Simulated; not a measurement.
# I6Cs2Se, a composed functional: a self-consistent calculation at fixed positions

Program: an electronic-structure code (development build), plane waves with its own PAW datasets. The cell is a known structure type with other elements put in, then strained and with its atoms displaced. It was generated, and needn't be a real material.

## Input

Lengths are in Å, energies in eV and positions fractional. Keys for the starting density, mixing and convergence are left out.

```yaml
crystal:
  lattice:
    - [-0.105781, 5.669034, 5.635262]
    - [5.586864, -0.03945, 5.568931]
    - [5.594394, 5.610233, -0.04698]
  atoms:
    - { symbol: I, position: [0.759905, 0.254295, 0.263378] }
    - { symbol: I, position: [0.25362, 0.742307, 0.261937] }
    - { symbol: I, position: [0.235859, 0.727187, 0.783153] }
    - { symbol: I, position: [0.74874, 0.214306, 0.780522] }
    - { symbol: I, position: [0.239233, 0.244129, 0.760508] }
    - { symbol: I, position: [0.743589, 0.770636, 0.245746] }
    - { symbol: Cs, position: [0.231419, 0.205232, 0.307655] }
    - { symbol: Cs, position: [0.768979, 0.720207, 0.764998] }
    - { symbol: Se, position: [0.993178, 0.990651, 0.008696] }
kpoints:
  mp_grid: { grid: [2, 2, 2], shift: [0, 0, 0] }
magnetization:
  spin_polarized: false
scf:
  occupations: { method: fermi_dirac }
hamiltonian:
  pseudopotentials: { kind: paw }
  xc:
    exchange: pbe
    correlation: pbe
    exx: { coeff: 0.374, omega: 0.237 }
basis:
  ecutwfc: 420
```

## Result

The hybrid ran on the mesh above. Its free energy and density were then corrected to a 3×3×3 mesh, by adding the change that a PBE run showed between the two meshes.

- Free energy: -61952.9347 eV per cell, -6883.6594 eV per atom (its zero depends on the PAW datasets)
- Valence electrons: 136
- k-points at the start of the run: 8
- Spin: not polarised

Electrons near each atom are the smooth valence density's integral over a sphere (radii in Å: I 1.40, Cs 1.40, Se 1.40). The spheres may overlap, only waves up to 11 Å⁻¹ are summed, and the values aren't ionic charges.

| Atom | Electrons |
|---|---|
| I 1 | 15.08 |
| I 2 | 15.09 |
| I 3 | 15.07 |
| I 4 | 15.10 |
| I 5 | 15.10 |
| I 6 | 15.12 |
| Cs 7 | 6.68 |
| Cs 8 | 6.69 |
| Se 9 | 14.73 |

Long-wave Fourier components of the smooth valence density, as its integral over the cell times exp(-iG·r), in electrons:

| h k l | d, Å | Re | Im |
|---|---|---|---|
| 1 0 0 | 6.604 | 18.3 | 0.59 |
| 0 0 1 | 6.514 | 17.5 | -0.99 |
| 0 1 0 | 6.502 | 17.5 | 1.05 |
| 1 1 1 | 6.441 | 11.2 | 0.69 |
| 1 0 1 | 5.659 | 30.4 | 3.95 |
| 0 1 1 | 5.642 | 30.1 | 0.71 |
| 1 1 0 | 5.625 | 29.7 | 4.01 |
| 1 -1 0 | 4.030 | -3.43 | 4.78 |
| 1 0 -1 | 4.024 | -3.50 | 0.60 |
| 2 1 1 | 3.996 | -3.83 | -1.09 |
| 0 1 -1 | 3.983 | -3.92 | 4.54 |
| 1 1 2 | 3.961 | -2.80 | 5.92 |
| 1 2 1 | 3.944 | -3.49 | 8.49 |
| 1 -1 -1 | 3.438 | 8.65 | 0.24 |

This state isn't known to be the ground state.
